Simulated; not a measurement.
# CsCd4Ga3, r2SCAN: a self-consistent calculation at fixed positions

Program: an electronic-structure code (development build), plane waves with its own PAW datasets. The cell is a known structure type with other elements put in, then strained and with its atoms displaced. It was generated, and needn't be a real material.

## Input

Lengths are in Å, energies in eV and positions fractional. Keys for the starting density, mixing and convergence are left out.

```yaml
crystal:
  lattice:
    - [4.547711, 7.2e-05, 0.001877]
    - [7.2e-05, 4.544774, -0.000983]
    - [0.004501, -0.002357, 10.892961]
  atoms:
    - { symbol: Cs, position: [0.077538, 0.04015, 0.518569] }
    - { symbol: Cd, position: [0.060896, 0.546428, 0.160793] }
    - { symbol: Cd, position: [0.536561, 0.001326, 0.141749] }
    - { symbol: Cd, position: [0.007869, 0.52924, 0.850309] }
    - { symbol: Cd, position: [0.50038, 0.00248, 0.851302] }
    - { symbol: Ga, position: [0.487708, 0.511852, 0.303945] }
    - { symbol: Ga, position: [0.558029, 0.521429, 0.686506] }
    - { symbol: Ga, position: [0.984698, 0.976224, 0.027652] }
kpoints:
  mp_grid: { grid: [4, 4, 2], shift: [0.0, 0.5, 0.5] }
magnetization:
  spin_polarized: false
scf:
  occupations: { method: fermi_dirac }
  lower_state_search: "off"
hamiltonian:
  pseudopotentials: { kind: paw }
  xc: r2scan
basis:
  ecutwfc: 500
```

## Result

- Free energy: -50128.2664 eV per cell, -6266.0333 eV per atom (its zero depends on the PAW datasets)
- Energy extrapolated to zero smearing: -50128.2086 eV per cell
- Valence electrons: 128
- k-points at the start of the run: 16
- Spin: not polarised

Electrons near each atom are the smooth valence density's integral over a sphere (radii in Å: Cs 1.40, Cd 1.40, Ga 1.40). The spheres may overlap, only waves up to 11 Å⁻¹ are summed, and the values aren't ionic charges.

| Atom | Electrons |
|---|---|
| Cs 1 | 6.69 |
| Cd 2 | 18.88 |
| Cd 3 | 18.83 |
| Cd 4 | 18.72 |
| Cd 5 | 18.69 |
| Ga 6 | 11.84 |
| Ga 7 | 11.79 |
| Ga 8 | 12.18 |

Long-wave Fourier components of the smooth valence density, as its integral over the cell times exp(-iG·r), in electrons:

| h k l | d, Å | Re | Im |
|---|---|---|---|
| 0 0 1 | 10.893 | 40.5 | -1.73 |
| 0 0 2 | 5.447 | -21.9 | -5.82 |
| 1 0 0 | 4.548 | -6.21 | -1.58 |
| 0 1 0 | 4.545 | -4.79 | 9.94 |
| 1 0 1 | 4.198 | 6.01 | -0.19 |
| 1 0 -1 | 4.195 | 16.8 | 1.68 |
| 0 1 -1 | 4.195 | 13.9 | 6.17 |
| 0 1 1 | 4.194 | 16.9 | 5.62 |
| 0 0 3 | 3.631 | -34.2 | -0.74 |
| 1 0 2 | 3.492 | 25.1 | -2.82 |
| 0 1 -2 | 3.490 | 28.1 | 1.16 |
| 1 0 -2 | 3.489 | 21.4 | 1.23 |
| 0 1 2 | 3.489 | 32.3 | -8.39 |
| 1 1 0 | 3.215 | -23.0 | 11.1 |

This state isn't known to be the ground state.
